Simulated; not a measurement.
# LaP, a composed functional: a self-consistent calculation at fixed positions

Program: an electronic-structure code (development build), plane waves with its own PAW datasets. The cell is a known structure type with other elements put in, at an estimated volume. It was generated, and needn't be a real material.

## Input

Lengths are in Å, energies in eV and positions fractional. Keys for the starting density, mixing and convergence are left out.

```yaml
crystal:
  lattice:
    - [0.0, 2.98129, 2.98129]
    - [2.98129, 0.0, 2.98129]
    - [2.98129, 2.98129, 0.0]
  atoms:
    - { symbol: La, position: [0.0, 0.0, 0.0] }
    - { symbol: P, position: [0.5, 0.5, 0.5] }
kpoints:
  mp_grid: { grid: [5, 5, 5], shift: [0.0, 0.0, 0.0] }
magnetization:
  spin_polarized: false
scf:
  occupations: { method: fermi_dirac }
  lower_state_search: "off"
hamiltonian:
  pseudopotentials: { kind: paw }
  xc: { exchange: rpw86, correlation: none }
basis:
  ecutwfc: 420
```

## Result

- Free energy: -6977.3630 eV per cell, -3488.6815 eV per atom (its zero depends on the PAW datasets)
- Energy extrapolated to zero smearing: -6977.3544 eV per cell
- Valence electrons: 16
- k-points at the start of the run: 10
- Spin: not polarised

Electrons near each atom are the smooth valence density's integral over a sphere (radii in Å: La 1.40, P 1.39). The spheres may overlap, only waves up to 11 Å⁻¹ are summed, and the values aren't ionic charges.

| Atom | Electrons |
|---|---|
| La 1 | 8.21 |
| P 2 | 4.68 |

Long-wave Fourier components of the smooth valence density, as its integral over the cell times exp(-iG·r), in electrons:

| h k l | d, Å | Re | Im |
|---|---|---|---|
| 0 0 1 | 3.442 | 2.44 | 0.00 |
| 0 1 0 | 3.442 | 2.44 | 0.00 |
| 1 0 0 | 3.442 | 2.44 | 0.00 |
| 1 1 1 | 3.442 | 2.44 | 0.00 |
| 0 1 1 | 2.981 | 5.88 | 0.00 |
| 1 0 1 | 2.981 | 5.88 | 0.00 |
| 1 1 0 | 2.981 | 5.88 | 0.00 |
| 0 1 -1 | 2.108 | 2.16 | 0.00 |
| 1 0 -1 | 2.108 | 2.16 | 0.00 |
| 1 1 2 | 2.108 | 2.16 | 0.00 |
| 1 -1 0 | 2.108 | 2.16 | 0.00 |
| 1 2 1 | 2.108 | 2.16 | 0.00 |
| 2 1 1 | 2.108 | 2.16 | 0.00 |
| 0 1 2 | 1.798 | 0.87 | 0.00 |

This state isn't known to be the ground state.
